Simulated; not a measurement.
# FeO3Ba, HSE06: a self-consistent calculation at fixed positions

Program: an electronic-structure code (development build), plane waves with its own PAW datasets. The cell is strained, with displaced atoms. It was generated, and needn't be a real material.

## Input

Lengths are in Å, energies in eV and positions fractional. Keys for the starting density, mixing and convergence are left out.

```yaml
crystal:
  lattice:
    - [4.119856, 0.038814, 0.100226]
    - [0.038814, 4.086727, 0.036447]
    - [0.100226, 0.036447, 4.060351]
  atoms:
    - { symbol: Fe, position: [0.522654, 0.54443, 0.52536], spin: 4.0 }
    - { symbol: O, position: [0.485822, 0.460076, 0.021311], spin: 0.0 }
    - { symbol: O, position: [0.025513, 0.497277, 0.500122], spin: 0.0 }
    - { symbol: O, position: [0.499054, 0.971329, 0.522074], spin: 0.0 }
    - { symbol: Ba, position: [0.986567, 0.984701, 0.994039], spin: 0.0 }
kpoints:
  mp_grid: { grid: [3, 3, 3], shift: [0, 0, 0] }
magnetization:
  spin_polarized: true
scf:
  occupations: { method: fermi_dirac, width: 0.0352 }
hamiltonian:
  pseudopotentials: { kind: paw }
  xc: hse06
basis:
  ecutwfc: 420
```

## Result

The hybrid ran on the mesh above. Its free energy and density were then corrected to a 5×5×5 mesh, by adding the change that a PBE run showed between the two meshes.

- Free energy: -12136.5761 eV per cell, -2427.3152 eV per atom (its zero depends on the PAW datasets)
- Valence electrons: 44
- k-points at the start of the run: 14
- Spin: collinear
- Total spin moment of the cell: about 4.1 μB

Electrons near each atom are the smooth valence density's integral over a sphere (radii in Å: Fe 1.40, O 0.95, Ba 1.40). The spheres may overlap, only waves up to 11 Å⁻¹ are summed, and the values aren't ionic charges. The spin moments are the program's own, from other spheres that don't overlap.

| Atom | Electrons | Spin moment, μB |
|---|---|---|
| Fe 1 | 15.89 | 3.39 |
| O 2 | 5.61 | -0.01 |
| O 3 | 5.61 | -0.03 |
| O 4 | 5.68 | 0.12 |
| Ba 5 | 7.38 | 0.00 |

Long-wave Fourier components of the smooth valence density, as its integral over the cell times exp(-iG·r), in electrons:

| h k l | d, Å | Re | Im |
|---|---|---|---|
| 1 0 0 | 4.116 | -12.5 | 0.93 |
| 0 1 0 | 4.086 | -12.1 | 3.62 |
| 0 0 1 | 4.056 | -12.4 | 2.25 |
| 1 0 1 | 2.962 | 9.34 | -2.54 |
| 1 1 0 | 2.926 | 8.59 | -2.65 |
| 0 1 1 | 2.904 | 8.63 | -4.89 |
| 1 -1 0 | 2.873 | 9.54 | 2.32 |
| 0 1 -1 | 2.854 | 9.97 | -4.09 |
| 1 0 -1 | 2.821 | 9.48 | 0.68 |
| 1 1 1 | 2.428 | 5.21 | 6.27 |
| 1 -1 1 | 2.369 | 3.09 | -2.65 |
| 1 1 -1 | 2.322 | 2.95 | 5.05 |
| 1 -1 -1 | 2.321 | 3.62 | -3.75 |
| 2 0 0 | 2.058 | 18.4 | -2.64 |

This state isn't known to be the ground state. A hybrid can settle in a wrong state on a partly filled d or f shell, so these values are doubtful.
